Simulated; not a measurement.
# SnLi2, PBE0: a self-consistent calculation at fixed positions

Program: an electronic-structure code (development build), plane waves with its own PAW datasets. The cell is a known structure type with other elements put in, then strained and with its atoms displaced. It was generated, and needn't be a real material.

## Input

Lengths are in Å, energies in eV and positions fractional. Keys for the starting density, mixing and convergence are left out.

```yaml
crystal:
  lattice:
    - [-0.039675, 3.202867, 3.277246]
    - [3.061933, 0.05473, 3.182841]
    - [3.115573, 3.162103, 0.001089]
  atoms:
    - { symbol: Sn, position: [0.015791, 0.009244, 0.979925] }
    - { symbol: Li, position: [0.283897, 0.214429, 0.289869] }
    - { symbol: Li, position: [0.692294, 0.76926, 0.75529] }
kpoints:
  mp_grid: { grid: [3, 3, 3], shift: [0, 0, 0] }
magnetization:
  spin_polarized: false
scf:
  occupations: { method: fermi_dirac }
hamiltonian:
  pseudopotentials: { kind: paw }
  xc: pbe0
basis:
  ecutwfc: 420
```

## Result

The hybrid ran on the mesh above. Its free energy and density were then corrected to a 5×5×5 mesh, by adding the change that a PBE run showed between the two meshes.

- Free energy: -6436.9767 eV per cell, -2145.6589 eV per atom (its zero depends on the PAW datasets)
- Valence electrons: 20
- k-points at the start of the run: 14
- Spin: not polarised

Electrons near each atom are the smooth valence density's integral over a sphere (radii in Å: Sn 1.40, Li 1.40). The spheres may overlap, only waves up to 11 Å⁻¹ are summed, and the values aren't ionic charges.

| Atom | Electrons |
|---|---|
| Sn 1 | 12.25 |
| Li 2 | 2.80 |
| Li 3 | 2.80 |

Long-wave Fourier components of the smooth valence density, as its integral over the cell times exp(-iG·r), in electrons:

| h k l | d, Å | Re | Im |
|---|---|---|---|
| 1 0 0 | 3.718 | 8.28 | -1.05 |
| 1 1 1 | 3.657 | 10.4 | -0.31 |
| 0 0 1 | 3.657 | 8.88 | 1.27 |
| 0 1 0 | 3.575 | 9.98 | -0.51 |
| 1 1 0 | 3.227 | 4.77 | -1.84 |
| 1 0 1 | 3.154 | 5.03 | 0.46 |
| 0 1 1 | 3.108 | 4.66 | 0.92 |
| 2 1 1 | 2.290 | 8.85 | -0.65 |
| 1 0 -1 | 2.272 | 8.87 | -0.69 |
| 0 1 -1 | 2.223 | 8.76 | -0.52 |
| 1 1 2 | 2.219 | 8.87 | 0.11 |
| 1 -1 0 | 2.208 | 8.70 | -0.19 |
| 1 2 1 | 2.206 | 9.14 | -0.42 |
| 2 1 0 | 1.967 | 6.00 | -1.06 |

This state isn't known to be the ground state.
